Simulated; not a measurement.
# Ge2I, r2SCAN with spin-orbit coupling: a self-consistent calculation at fixed positions

Program: an electronic-structure code (development build), plane waves with its own PAW datasets. The cell is a known structure type with other elements put in, then strained and with its atoms displaced. It was generated, and needn't be a real material.

## Input

Lengths are in Å, energies in eV and positions fractional. Keys for the starting density, mixing and convergence are left out.

```yaml
crystal:
  lattice:
    - [0.000191, 3.800097, -0.000619]
    - [3.801011, 0.000191, 0.000276]
    - [1.90026, 1.900908, -4.687893]
  atoms:
    - { symbol: Ge, position: [0.31115, 0.300755, 0.35945] }
    - { symbol: Ge, position: [0.653782, 0.676342, 0.63111] }
    - { symbol: I, position: [0.992191, 0.984314, 0.971765] }
kpoints:
  mp_grid: { grid: [5, 5, 4], shift: [0.5, 0.5, 0.0] }
magnetization:
  noncollinear: true
  spin_orbit: true
scf:
  occupations: { method: fermi_dirac }
hamiltonian:
  pseudopotentials: { kind: paw_fr }
  xc: r2scan
basis:
  ecutwfc: 500
```

## Result

- Free energy: -16114.3050 eV per cell, -5371.4350 eV per atom (its zero depends on the PAW datasets)
- Energy extrapolated to zero smearing: -16114.2806 eV per cell
- Valence electrons: 45
- k-points at the start of the run: 51
- Spin: spinor wavefunctions, with every site's spin moment under 0.01 μB

Electrons near each atom are the smooth valence density's integral over a sphere (radii in Å: Ge 1.40, I 1.40). The spheres may overlap, only waves up to 11 Å⁻¹ are summed, and the values aren't ionic charges.

| Atom | Electrons |
|---|---|
| Ge 1 | 12.59 |
| Ge 2 | 12.58 |
| I 3 | 15.18 |

Long-wave Fourier components of the smooth valence density, as its integral over the cell times exp(-iG·r), in electrons:

| h k l | d, Å | Re | Im |
|---|---|---|---|
| 0 0 1 | 4.688 | -2.23 | 1.90 |
| 0 1 0 | 3.523 | 3.42 | 0.54 |
| 0 1 1 | 3.522 | 1.71 | 2.16 |
| 1 0 1 | 3.522 | 3.85 | 1.54 |
| 1 0 0 | 3.521 | 1.55 | -0.53 |
| 1 1 1 | 2.688 | 26.2 | 6.68 |
| 1 -1 0 | 2.687 | 26.9 | 0.23 |
| 0 1 -1 | 2.414 | 24.0 | 0.05 |
| 1 0 2 | 2.414 | 23.0 | 5.85 |
| 0 1 2 | 2.414 | 23.4 | 5.70 |
| 1 0 -1 | 2.413 | 24.4 | 0.28 |
| 0 0 2 | 2.344 | 5.25 | 2.66 |
| 1 -1 1 | 2.332 | -4.10 | 0.21 |
| 1 1 2 | 2.332 | -3.91 | 1.15 |

This state isn't known to be the ground state.
